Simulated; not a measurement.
# Te4In2Ag2, PBE: a self-consistent calculation at fixed positions

Program: an electronic-structure code (development build), plane waves with its own PAW datasets. The cell is strained, with displaced atoms. It was generated, and needn't be a real material.

## Input

Lengths are in Å, energies in eV and positions fractional. Keys for the starting density, mixing and convergence are left out.

```yaml
crystal:
  lattice:
    - [0.013182, 6.416253, -0.003619]
    - [6.416662, 0.013182, 0.003271]
    - [3.211715, 3.218266, -6.289174]
  atoms:
    - { symbol: Te, position: [0.389232, 0.382665, 0.746569] }
    - { symbol: Te, position: [0.575113, 0.122312, 0.255347] }
    - { symbol: Te, position: [0.922196, 0.820841, 0.771351] }
    - { symbol: Te, position: [0.111414, 0.602092, 0.250101] }
    - { symbol: In, position: [0.498377, 0.489171, 0.010183] }
    - { symbol: In, position: [0.304338, 0.770673, 0.513829] }
    - { symbol: Ag, position: [0.983218, 0.021948, 0.040841] }
    - { symbol: Ag, position: [0.747435, 0.257311, 0.478273] }
kpoints:
  mp_grid: { grid: [3, 3, 3], shift: [0.5, 0.5, 0.5] }
magnetization:
  spin_polarized: false
scf:
  occupations: { method: gaussian, width: 0.0308 }
  lower_state_search: "off"
hamiltonian:
  pseudopotentials: { kind: paw }
  xc: pbe
basis:
  ecutwfc: 420
```

## Result

- Free energy: -54296.1260 eV per cell, -6787.0158 eV per atom (its zero depends on the PAW datasets)
- Energy extrapolated to zero smearing: -54296.1260 eV per cell
- Valence electrons: 128
- k-points at the start of the run: 14
- Spin: not polarised

Electrons near each atom are the smooth valence density's integral over a sphere (radii in Å: Te 1.40, In 1.40, Ag 1.40). The spheres may overlap, only waves up to 11 Å⁻¹ are summed, and the values aren't ionic charges.

| Atom | Electrons |
|---|---|
| Te 1 | 14.23 |
| Te 2 | 14.46 |
| Te 3 | 14.19 |
| Te 4 | 14.16 |
| In 5 | 11.60 |
| In 6 | 11.80 |
| Ag 7 | 18.01 |
| Ag 8 | 18.05 |

Long-wave Fourier components of the smooth valence density, as its integral over the cell times exp(-iG·r), in electrons:

| h k l | d, Å | Re | Im |
|---|---|---|---|
| 0 0 1 | 6.289 | 0.71 | -6.52 |
| 0 1 0 | 5.718 | 1.12 | -7.23 |
| 1 0 1 | 5.718 | 14.8 | -4.73 |
| 0 1 1 | 5.713 | -2.77 | -1.25 |
| 1 0 0 | 5.713 | 2.01 | 3.36 |
| 1 1 1 | 4.546 | 0.17 | 8.17 |
| 1 -1 0 | 4.528 | -2.10 | -6.41 |
| 1 1 2 | 3.685 | 43.8 | -52.7 |
| 1 1 0 | 3.684 | 40.2 | 38.9 |
| 1 -1 1 | 3.677 | 51.1 | 39.5 |
| 1 -1 -1 | 3.672 | 41.1 | -37.2 |
| 1 0 2 | 3.512 | -5.22 | 7.65 |
| 0 1 -1 | 3.511 | 11.6 | 10.0 |
| 0 1 2 | 3.508 | 10.3 | -12.5 |

This state isn't known to be the ground state.
